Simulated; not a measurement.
# Sb6Zn8N2, PBE: a self-consistent calculation at fixed positions

Program: an electronic-structure code (development build), plane waves with its own PAW datasets. The cell is a known structure type with other elements put in, then strained and with its atoms displaced. It was generated, and needn't be a real material.

## Input

Lengths are in Å, energies in eV and positions fractional. Keys for the starting density, mixing and convergence are left out.

```yaml
crystal:
  lattice:
    - [4.333296, 0.018685, 0.022414]
    - [2.182824, 3.77208, -0.005491]
    - [0.11832, -0.101781, 23.34515]
  atoms:
    - { symbol: Sb, position: [0.695063, 0.678673, 0.778021] }
    - { symbol: Sb, position: [0.370179, 0.255033, 0.23889] }
    - { symbol: Sb, position: [0.696346, 0.605607, 0.085946] }
    - { symbol: Sb, position: [0.314007, 0.2575, 0.578357] }
    - { symbol: Sb, position: [0.589181, 0.731884, 0.419214] }
    - { symbol: Sb, position: [0.444886, 0.293395, 0.903931] }
    - { symbol: Zn, position: [0.593691, 0.681852, 0.612062] }
    - { symbol: Zn, position: [0.38664, 0.262978, 0.129389] }
    - { symbol: Zn, position: [0.634109, 0.739144, 0.87364] }
    - { symbol: Zn, position: [0.404699, 0.375369, 0.381089] }
    - { symbol: Zn, position: [0.678445, 0.638522, 0.210573] }
    - { symbol: Zn, position: [0.347464, 0.3674, 0.689917] }
    - { symbol: Zn, position: [0.531175, 0.769793, 0.307333] }
    - { symbol: Zn, position: [0.358956, 0.311135, 0.801711] }
    - { symbol: "N", position: [0.977824, 0.069394, 0.98744] }
    - { symbol: "N", position: [0.000356, 0.05343, 0.502421] }
kpoints:
  mp_grid: { grid: [5, 5, 1], shift: [0.5, 0.0, 0.5] }
magnetization:
  spin_polarized: false
scf:
  occupations: { method: fermi_dirac }
  lower_state_search: "off"
hamiltonian:
  pseudopotentials: { kind: paw }
  xc: pbe
basis:
  ecutwfc: 420
```

## Result

- Free energy: -66210.9782 eV per cell, -4138.1861 eV per atom (its zero depends on the PAW datasets)
- Energy extrapolated to zero smearing: -66210.7947 eV per cell
- Valence electrons: 196
- k-points at the start of the run: 13
- Spin: not polarised

Electrons near each atom are the smooth valence density's integral over a sphere (radii in Å: Sb 1.40, Zn 1.40, N 1.02). The spheres may overlap, only waves up to 11 Å⁻¹ are summed, and the values aren't ionic charges.

| Atom | Electrons |
|---|---|
| Sb 1 | 13.42 |
| Sb 2 | 13.37 |
| Sb 3 | 12.97 |
| Sb 4 | 13.10 |
| Sb 5 | 13.15 |
| Sb 6 | 13.28 |
| Zn 7 | 11.31 |
| Zn 8 | 11.32 |
| Zn 9 | 11.88 |
| Zn 10 | 11.40 |
| Zn 11 | 11.50 |
| Zn 12 | 11.05 |
| Zn 13 | 11.40 |
| Zn 14 | 11.69 |
| N 15 | 4.15 |
| N 16 | 4.22 |

Long-wave Fourier components of the smooth valence density, as its integral over the cell times exp(-iG·r), in electrons:

| h k l | d, Å | Re | Im |
|---|---|---|---|
| 0 0 1 | 23.343 | -0.62 | -0.01 |
| 0 0 2 | 11.672 | -25.2 | 5.88 |
| 0 0 3 | 7.781 | -16.4 | 6.22 |
| 0 0 4 | 5.836 | -27.5 | -8.27 |
| 0 0 5 | 4.669 | 14.3 | -6.54 |
| 0 0 6 | 3.891 | -39.0 | 0.63 |
| 1 1 0 | 3.769 | -50.6 | -6.07 |
| 0 1 0 | 3.763 | -37.0 | -4.82 |
| 1 0 0 | 3.741 | -82.4 | 1.12 |
| 1 1 1 | 3.724 | -15.5 | 1.75 |
| 0 1 -1 | 3.720 | -8.83 | -2.17 |
| 1 1 -1 | 3.718 | 10.9 | 7.78 |
| 0 1 1 | 3.709 | 3.55 | -8.39 |
| 1 0 1 | 3.701 | 8.19 | 18.6 |

This state isn't known to be the ground state.
